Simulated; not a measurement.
# Li4S2O8, PBE: a self-consistent calculation at fixed positions

Program: an electronic-structure code (development build), plane waves with its own PAW datasets. The cell is strained, with displaced atoms. It was generated, and needn't be a real material.

## Input

Lengths are in Å, energies in eV and positions fractional. Keys for the starting density, mixing and convergence are left out.

```yaml
crystal:
  lattice:
    - [2.775897, 3.761871, -0.094993]
    - [2.687157, -3.702073, -0.025364]
    - [0.135759, 0.052924, -6.221502]
  atoms:
    - { symbol: Li, position: [0.49842, 0.497885, 0.991123] }
    - { symbol: Li, position: [0.504916, 0.512146, 0.510934] }
    - { symbol: Li, position: [0.194645, 0.804418, 0.753191] }
    - { symbol: Li, position: [0.806002, 0.182817, 0.243955] }
    - { symbol: S, position: [0.845362, 0.135864, 0.748344] }
    - { symbol: S, position: [0.148741, 0.857533, 0.260267] }
    - { symbol: O, position: [0.24591, 0.768523, 0.451998] }
    - { symbol: O, position: [0.740038, 0.253036, 0.949295] }
    - { symbol: O, position: [0.754648, 0.249405, 0.542809] }
    - { symbol: O, position: [0.245615, 0.76606, 0.054575] }
    - { symbol: O, position: [0.743141, 0.814138, 0.75107] }
    - { symbol: O, position: [0.275411, 0.1851, 0.238027] }
    - { symbol: O, position: [0.815256, 0.748381, 0.245603] }
    - { symbol: O, position: [0.181181, 0.26908, 0.754894] }
kpoints:
  mp_grid: { grid: [4, 4, 3], shift: [0.0, 0.5, 0.5] }
magnetization:
  spin_polarized: false
scf:
  occupations: { method: fermi_dirac }
  lower_state_search: "off"
hamiltonian:
  pseudopotentials: { kind: paw }
  xc: pbe
basis:
  ecutwfc: 420
```

## Result

- Free energy: -7166.5540 eV per cell, -511.8967 eV per atom (its zero depends on the PAW datasets)
- Energy extrapolated to zero smearing: -7166.5540 eV per cell
- Valence electrons: 72
- k-points at the start of the run: 24
- Spin: not polarised

Electrons near each atom are the smooth valence density's integral over a sphere (radii in Å: Li 1.40, S 1.32, O 0.95). The spheres may overlap, only waves up to 11 Å⁻¹ are summed, and the values aren't ionic charges.

| Atom | Electrons |
|---|---|
| Li 1 | 3.63 |
| Li 2 | 3.37 |
| Li 3 | 3.46 |
| Li 4 | 3.54 |
| S 5 | 10.35 |
| S 6 | 11.01 |
| O 7 | 6.12 |
| O 8 | 5.99 |
| O 9 | 5.96 |
| O 10 | 6.05 |
| O 11 | 6.09 |
| O 12 | 6.05 |
| O 13 | 5.97 |
| O 14 | 5.95 |

Long-wave Fourier components of the smooth valence density, as the integral over the cell of the density times exp(-iG·r), in electrons:

| h k l | d, Å | Re | Im |
|---|---|---|---|
| 0 0 1 | 6.216 | 0.50 | -0.04 |
| 1 0 0 | 4.453 | 4.73 | 0.18 |
| 0 1 0 | 4.359 | 6.41 | 0.22 |
| 1 -1 0 | 3.731 | -2.84 | -1.36 |
| 1 0 1 | 3.701 | -8.45 | -0.13 |
| 0 1 1 | 3.611 | 7.43 | -1.89 |
| 1 0 -1 | 3.544 | 7.21 | -0.51 |
| 0 1 -1 | 3.528 | -7.56 | 0.65 |
| 1 -1 1 | 3.223 | -10.9 | -0.20 |
| 1 -1 -1 | 3.175 | 12.0 | -0.87 |
| 0 0 2 | 3.108 | -7.81 | -0.39 |
| 1 1 0 | 2.729 | 11.6 | 0.34 |
| 1 0 2 | 2.605 | -9.55 | 0.11 |
| 0 1 2 | 2.561 | -8.74 | -0.50 |

This state isn't known to be the ground state.
